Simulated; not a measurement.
# Mn2N2, PBE +U: a self-consistent calculation at fixed positions

Program: an electronic-structure code (development build), plane waves with its own PAW datasets. The cell is a known structure type with other elements put in, at an estimated volume. It was generated, and needn't be a real material.

## Input

Lengths are in Å, energies in eV and positions fractional. Keys for the starting density, mixing and convergence are left out.

```yaml
crystal:
  lattice:
    - [4.24942496, 2.12471248, 2.12471248]
    - [2.12471248, 4.24942496, 2.12471248]
    - [2.12471248, 2.12471248, 4.24942496]
  atoms:
    - { symbol: Mn, position: [0.0, 0.0, 0.0], spin: 4.5 }
    - { symbol: Mn, position: [0.5, 0.5, 0.5], spin: 4.5 }
    - { symbol: "N", position: [0.25, 0.25, 0.25] }
    - { symbol: "N", position: [0.75, 0.75, 0.75] }
kpoints:
  mp_grid: { grid: [7, 7, 7], shift: [0.5, 0.5, 0.5] }
magnetization:
  spin_polarized: true
scf:
  occupations: { method: fermi_dirac, width: 0.0234 }
hamiltonian:
  pseudopotentials: { kind: paw }
  xc: pbe
  hubbard:
    sites: [{ species: Mn, l: d, u_eff: 4.98 }]
    projectors: all-electron-ortho-atomic
basis:
  ecutwfc: 420
```

## Result

- Free energy: -8561.7337 eV per cell, -2140.4334 eV per atom (its zero depends on the PAW datasets)
- Energy extrapolated to zero smearing: -8561.7335 eV per cell
- Valence electrons: 40
- k-points at the start of the run: 44
- Spin: collinear
- Total spin moment of the cell: about 8.0 μB

Electrons near each atom are the smooth valence density's integral over a sphere (radii in Å: Mn 1.40, N 1.02). The spheres may overlap, only waves up to 11 Å⁻¹ are summed, and the values aren't ionic charges. The spin moments are the program's own, from other spheres that don't overlap.

| Atom | Electrons | Spin moment, μB |
|---|---|---|
| Mn 1 | 14.71 | 3.79 |
| Mn 2 | 14.71 | 3.79 |
| N 3 | 4.94 | -0.26 |
| N 4 | 4.94 | -0.26 |

Long-wave Fourier components of the smooth valence density, as its integral over the cell times exp(-iG·r), in electrons:

| h k l | d, Å | Re | Im |
|---|---|---|---|
| 0 1 1 | 2.453 | 12.3 | 0.00 |
| 1 0 1 | 2.453 | 12.3 | 0.00 |
| 1 1 0 | 2.453 | 12.3 | 0.00 |
| 2 2 2 | 2.453 | 12.3 | 0.00 |
| 1 1 2 | 2.125 | 20.6 | 0.00 |
| 1 2 1 | 2.125 | 20.6 | 0.00 |
| 2 1 1 | 2.125 | 20.6 | 0.00 |
| 0 1 -1 | 1.502 | 12.6 | 0.00 |
| 1 0 -1 | 1.502 | 12.6 | 0.00 |
| 1 -1 0 | 1.502 | 12.6 | 0.00 |
| 2 3 3 | 1.502 | 12.6 | 0.00 |
| 3 2 3 | 1.502 | 12.6 | 0.00 |
| 3 3 2 | 1.502 | 12.6 | 0.00 |
| 0 0 2 | 1.281 | 6.76 | 0.00 |

This state isn't known to be the ground state.
